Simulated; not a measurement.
# Sm3Pd3Hg3, PBE +U: a self-consistent calculation at fixed positions

Program: an electronic-structure code (development build), plane waves with its own PAW datasets. The cell is strained, with displaced atoms. It was generated, and needn't be a real material.

## Input

Lengths are in Å, energies in eV and positions fractional. Keys for the starting density, mixing and convergence are left out.

```yaml
crystal:
  lattice:
    - [3.756628, 6.286612, 0.073817]
    - [-3.706828, 6.25786, 0.046257]
    - [0.013778, 0.034658, 3.788102]
  atoms:
    - { symbol: Sm, position: [0.60035, 0.39546, 0.496391], spin: 5.0 }
    - { symbol: Sm, position: [0.400689, 0.000414, 0.486725], spin: 5.0 }
    - { symbol: Sm, position: [0.998219, 0.605164, 0.504582], spin: 5.0 }
    - { symbol: Pd, position: [0.007066, 0.985662, 0.503889], spin: 1.0 }
    - { symbol: Pd, position: [0.349008, 0.332742, 0.996666], spin: 1.0 }
    - { symbol: Pd, position: [0.665633, 0.661672, 0.012987], spin: 1.0 }
    - { symbol: Hg, position: [0.261136, 0.733005, 0.988862], spin: 0.0 }
    - { symbol: Hg, position: [0.741061, 0.995446, 0.010824], spin: 0.0 }
    - { symbol: Hg, position: [0.006246, 0.257529, 0.00484], spin: 0.0 }
kpoints:
  mp_grid: { grid: [3, 3, 5], shift: [0.5, 0.5, 0.5] }
magnetization:
  spin_polarized: true
scf:
  occupations: { method: fermi_dirac }
hamiltonian:
  pseudopotentials: { kind: paw }
  xc: pbe
  hubbard:
    projectors: all-electron-ortho-atomic
    sites: [{ species: Sm, l: f, u_eff: 3.56 }]
basis:
  ecutwfc: 420
```

## Result

- Free energy: -87094.5156 eV per cell, -9677.1684 eV per atom (its zero depends on the PAW datasets)
- Energy extrapolated to zero smearing: -87094.4093 eV per cell
- Valence electrons: 162
- k-points at the start of the run: 23
- Spin: collinear
- Total spin moment of the cell: about 17.9 μB

Electrons near each atom are the smooth valence density's integral over a sphere (radii in Å: Sm 1.40, Pd 1.40, Hg 1.40). The spheres may overlap, only waves up to 11 Å⁻¹ are summed, and the values aren't ionic charges. The spin moments are the program's own, from other spheres that don't overlap.

| Atom | Electrons | Spin moment, μB |
|---|---|---|
| Sm 1 | 13.95 | 5.62 |
| Sm 2 | 13.95 | 5.70 |
| Sm 3 | 13.95 | 5.64 |
| Pd 4 | 17.57 | -0.01 |
| Pd 5 | 17.53 | -0.03 |
| Pd 6 | 17.49 | -0.03 |
| Hg 7 | 18.86 | 0.01 |
| Hg 8 | 18.85 | 0.01 |
| Hg 9 | 18.80 | 0.01 |

Long-wave Fourier components of the smooth valence density, as its integral over the cell times exp(-iG·r), in electrons:

| h k l | d, Å | Re | Im |
|---|---|---|---|
| 1 0 0 | 6.436 | 5.67 | -0.37 |
| 0 1 0 | 6.392 | 6.70 | 1.61 |
| 1 1 0 | 6.271 | 8.31 | 2.47 |
| 0 0 1 | 3.788 | 25.7 | -1.74 |
| 1 -1 0 | 3.732 | 11.6 | 5.36 |
| 2 1 0 | 3.660 | 9.70 | -10.8 |
| 1 2 0 | 3.636 | 8.04 | 9.41 |
| 1 0 1 | 3.287 | -5.91 | 1.83 |
| 1 1 1 | 3.269 | -7.95 | 1.69 |
| 0 1 1 | 3.263 | -8.91 | -2.23 |
| 0 1 -1 | 3.254 | -7.80 | 0.01 |
| 1 0 -1 | 3.242 | -11.0 | -0.85 |
| 2 0 0 | 3.218 | 4.50 | -0.67 |
| 1 1 -1 | 3.216 | -5.30 | -2.15 |

A later search on this cell and these settings reached a lower state, so the state above isn't the ground state. An open f shell has many self-consistent states, and a run often ends in a higher one.
